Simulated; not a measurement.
# NaCd4P3, PBE: a self-consistent calculation at fixed positions

Program: an electronic-structure code (development build), plane waves with its own PAW datasets. The cell is a known structure type with other elements put in, at an estimated volume. It was generated, and needn't be a real material.

## Input

Lengths are in Å, energies in eV and positions fractional. Keys for the starting density, mixing and convergence are left out.

```yaml
crystal:
  lattice:
    - [2.181639, 3.778703, 0.0]
    - [-2.181639, 3.778703, 0.0]
    - [0.0, -2.519135, 10.996839]
  atoms:
    - { symbol: Na, position: [0.5, 0.5, 0.5] }
    - { symbol: Cd, position: [0.09568, 0.09568, 0.28704] }
    - { symbol: Cd, position: [0.90432, 0.90432, 0.71296] }
    - { symbol: Cd, position: [0.29908, 0.29908, 0.89724] }
    - { symbol: Cd, position: [0.70092, 0.70092, 0.10276] }
    - { symbol: P, position: [0.22053, 0.22053, 0.66159] }
    - { symbol: P, position: [0.77947, 0.77947, 0.33841] }
    - { symbol: P, position: [0.0, 0.0, 0.0] }
kpoints:
  mp_grid: { grid: [5, 5, 2], shift: [0.5, 0.5, 0.5] }
magnetization:
  spin_polarized: false
scf:
  occupations: { method: fermi_dirac }
  lower_state_search: "off"
hamiltonian:
  pseudopotentials: { kind: paw }
  xc: pbe
basis:
  ecutwfc: 420
```

## Result

- Free energy: -36772.7289 eV per cell, -4596.5911 eV per atom (its zero depends on the PAW datasets)
- Energy extrapolated to zero smearing: -36772.7273 eV per cell
- Valence electrons: 104
- k-points at the start of the run: 15
- Spin: not polarised

Electrons near each atom are the smooth valence density's integral over a sphere (radii in Å: Na 1.40, Cd 1.40, P 1.39). The spheres may overlap, only waves up to 11 Å⁻¹ are summed, and the values aren't ionic charges.

| Atom | Electrons |
|---|---|
| Na 1 | 8.24 |
| Cd 2 | 18.79 |
| Cd 3 | 18.79 |
| Cd 4 | 18.72 |
| Cd 5 | 18.72 |
| P 6 | 4.50 |
| P 7 | 4.50 |
| P 8 | 4.41 |

Long-wave Fourier components of the smooth valence density, as its integral over the cell times exp(-iG·r), in electrons:

| h k l | d, Å | Re | Im |
|---|---|---|---|
| 0 0 1 | 10.997 | 12.9 | 0.00 |
| 0 0 2 | 5.498 | -13.3 | 0.00 |
| 1 0 0 | 3.754 | 12.4 | 0.00 |
| 0 1 0 | 3.754 | 12.4 | 0.00 |
| 1 1 -1 | 3.754 | 12.4 | 0.00 |
| 0 1 -1 | 3.683 | -8.91 | 0.00 |
| 1 0 -1 | 3.683 | -8.91 | 0.00 |
| 1 1 0 | 3.683 | -8.91 | 0.00 |
| 0 0 3 | 3.666 | 9.22 | 0.00 |
| 0 1 1 | 3.435 | 0.85 | 0.00 |
| 1 0 1 | 3.435 | 0.85 | 0.00 |
| 1 1 -2 | 3.435 | 0.85 | 0.00 |
| 0 1 -2 | 3.279 | -57.8 | 0.00 |
| 1 0 -2 | 3.279 | -57.8 | 0.00 |

This state isn't known to be the ground state.
